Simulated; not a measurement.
# F6CaPb, PBE: a self-consistent calculation at fixed positions

Program: an electronic-structure code (development build), plane waves with its own PAW datasets. The cell matches entry 1537423 of the Crystallography Open Database, at 1.010 times its volume per atom.

## Input

Lengths are in Å, energies in eV and positions fractional. Keys for the starting density, mixing and convergence are left out.

```yaml
crystal:
  lattice:
    - [0.0, 4.251441, 4.251441]
    - [4.251441, 0.0, 4.251441]
    - [4.251441, 4.251441, 0.0]
  atoms:
    - { symbol: F, position: [0.75, 0.25, 0.25] }
    - { symbol: F, position: [0.25, 0.75, 0.25] }
    - { symbol: F, position: [0.25, 0.75, 0.75] }
    - { symbol: F, position: [0.75, 0.25, 0.75] }
    - { symbol: F, position: [0.25, 0.25, 0.75] }
    - { symbol: F, position: [0.75, 0.75, 0.25] }
    - { symbol: Ca, position: [0.5, 0.5, 0.5] }
    - { symbol: Pb, position: [0.0, 0.0, 0.0] }
kpoints:
  mp_grid: { grid: [4, 4, 4], shift: [0.0, 0.0, 0.0] }
magnetization:
  spin_polarized: false
scf:
  occupations: { method: fermi_dirac }
  lower_state_search: "off"
hamiltonian:
  pseudopotentials: { kind: paw }
  xc: pbe
basis:
  ecutwfc: 420
```

## Result

- Free energy: -18577.8644 eV per cell, -2322.2330 eV per atom (its zero depends on the PAW datasets)
- Energy extrapolated to zero smearing: -18577.8644 eV per cell
- Valence electrons: 66
- k-points at the start of the run: 8
- Spin: not polarised

Electrons near each atom are the smooth valence density's integral over a sphere (radii in Å: F 0.96, Ca 1.40, Pb 1.40). The spheres may overlap, only waves up to 11 Å⁻¹ are summed, and the values aren't ionic charges.

| Atom | Electrons |
|---|---|
| F 1 | 6.69 |
| F 2 | 6.69 |
| F 3 | 6.69 |
| F 4 | 6.69 |
| F 5 | 6.69 |
| F 6 | 6.69 |
| Ca 7 | 8.90 |
| Pb 8 | 11.98 |

Long-wave Fourier components of the smooth valence density, as its integral over the cell times exp(-iG·r), in electrons:

| h k l | d, Å | Re | Im |
|---|---|---|---|
| 0 0 1 | 4.909 | 2.76 | 0.00 |
| 0 1 0 | 4.909 | 2.76 | 0.00 |
| 1 0 0 | 4.909 | 2.76 | 0.00 |
| 1 1 1 | 4.909 | 2.76 | 0.00 |
| 0 1 1 | 4.251 | 29.1 | 0.00 |
| 1 0 1 | 4.251 | 29.1 | 0.00 |
| 1 1 0 | 4.251 | 29.1 | 0.00 |
| 0 1 -1 | 3.006 | 2.01 | 0.00 |
| 1 0 -1 | 3.006 | 2.01 | 0.00 |
| 1 1 2 | 3.006 | 2.01 | 0.00 |
| 1 -1 0 | 3.006 | 2.01 | 0.00 |
| 1 2 1 | 3.006 | 2.01 | 0.00 |
| 2 1 1 | 3.006 | 2.01 | 0.00 |
| 0 1 2 | 2.564 | 1.35 | 0.00 |

This state isn't known to be the ground state.
